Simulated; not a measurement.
# VPbO3BPd3La, PBE: a self-consistent calculation at fixed positions

Program: an electronic-structure code (development build), plane waves with its own PAW datasets. The cell is a stack of two films. It was generated, and needn't be a real material.

## Input

Lengths are in Å, energies in eV and positions fractional. Keys for the starting density, mixing and convergence are left out.

```yaml
crystal:
  lattice:
    - [4.570617, -0.075883, -0.022753]
    - [0.068463, -4.110407, -0.040601]
    - [-0.042715, 0.084484, 8.476098]
  atoms:
    - { symbol: V, position: [0.279268, 0.998587, 0.319712] }
    - { symbol: Pb, position: [0.839479, 0.501259, 0.131955] }
    - { symbol: O, position: [0.161327, 0.993551, 0.119136] }
    - { symbol: O, position: [0.145045, 0.518427, 0.344725] }
    - { symbol: O, position: [0.63431, 0.979231, 0.358212] }
    - { symbol: B, position: [0.474394, 0.187393, 0.868948] }
    - { symbol: Pd, position: [0.510318, 0.184037, 0.610916] }
    - { symbol: Pd, position: [0.534809, 0.663461, 0.881151] }
    - { symbol: Pd, position: [0.006411, 0.181249, 0.869276] }
    - { symbol: La, position: [0.991127, 0.659505, 0.623144] }
kpoints:
  mp_grid: { grid: [4, 5, 2], shift: [0.5, 0.5, 0.0] }
magnetization:
  spin_polarized: false
scf:
  occupations: { method: fermi_dirac, width: 0.055 }
  lower_state_search: "off"
hamiltonian:
  pseudopotentials: { kind: paw }
  xc: pbe
basis:
  ecutwfc: 420
```

## Result

- Free energy: -43846.6815 eV per cell, -4384.6681 eV per atom (its zero depends on the PAW datasets)
- Energy extrapolated to zero smearing: -43846.6434 eV per cell
- Valence electrons: 113
- k-points at the start of the run: 20
- Spin: not polarised

Electrons near each atom are the smooth valence density's integral over a sphere (radii in Å: V 1.40, Pb 1.40, O 0.95, B 1.15, Pd 1.40, La 1.40). The spheres may overlap, only waves up to 11 Å⁻¹ are summed, and the values aren't ionic charges.

| Atom | Electrons |
|---|---|
| V 1 | 13.48 |
| Pb 2 | 12.02 |
| O 3 | 5.65 |
| O 4 | 5.62 |
| O 5 | 5.69 |
| B 6 | 2.94 |
| Pd 7 | 17.36 |
| Pd 8 | 17.57 |
| Pd 9 | 17.44 |
| La 10 | 8.27 |

Long-wave Fourier components of the smooth valence density, as its integral over the cell times exp(-iG·r), in electrons:

| h k l | d, Å | Re | Im |
|---|---|---|---|
| 0 0 1 | 8.475 | 6.88 | 9.91 |
| 1 0 0 | 4.569 | -3.62 | -2.70 |
| 0 0 2 | 4.237 | -7.37 | 12.7 |
| 0 1 0 | 4.108 | 7.04 | -8.67 |
| 1 0 -1 | 4.037 | 19.5 | 16.1 |
| 1 0 1 | 4.005 | 2.78 | -2.09 |
| 0 1 -1 | 3.725 | -17.9 | 8.32 |
| 0 1 1 | 3.669 | -1.28 | 0.94 |
| 1 0 -2 | 3.122 | -11.5 | 6.98 |
| 1 1 0 | 3.106 | -7.85 | -18.3 |
| 1 0 2 | 3.092 | 4.88 | 3.88 |
| 1 -1 0 | 3.006 | -3.24 | -7.87 |
| 0 1 -2 | 2.979 | 2.50 | -6.69 |
| 1 1 -1 | 2.937 | 16.6 | -40.2 |

This state isn't known to be the ground state.
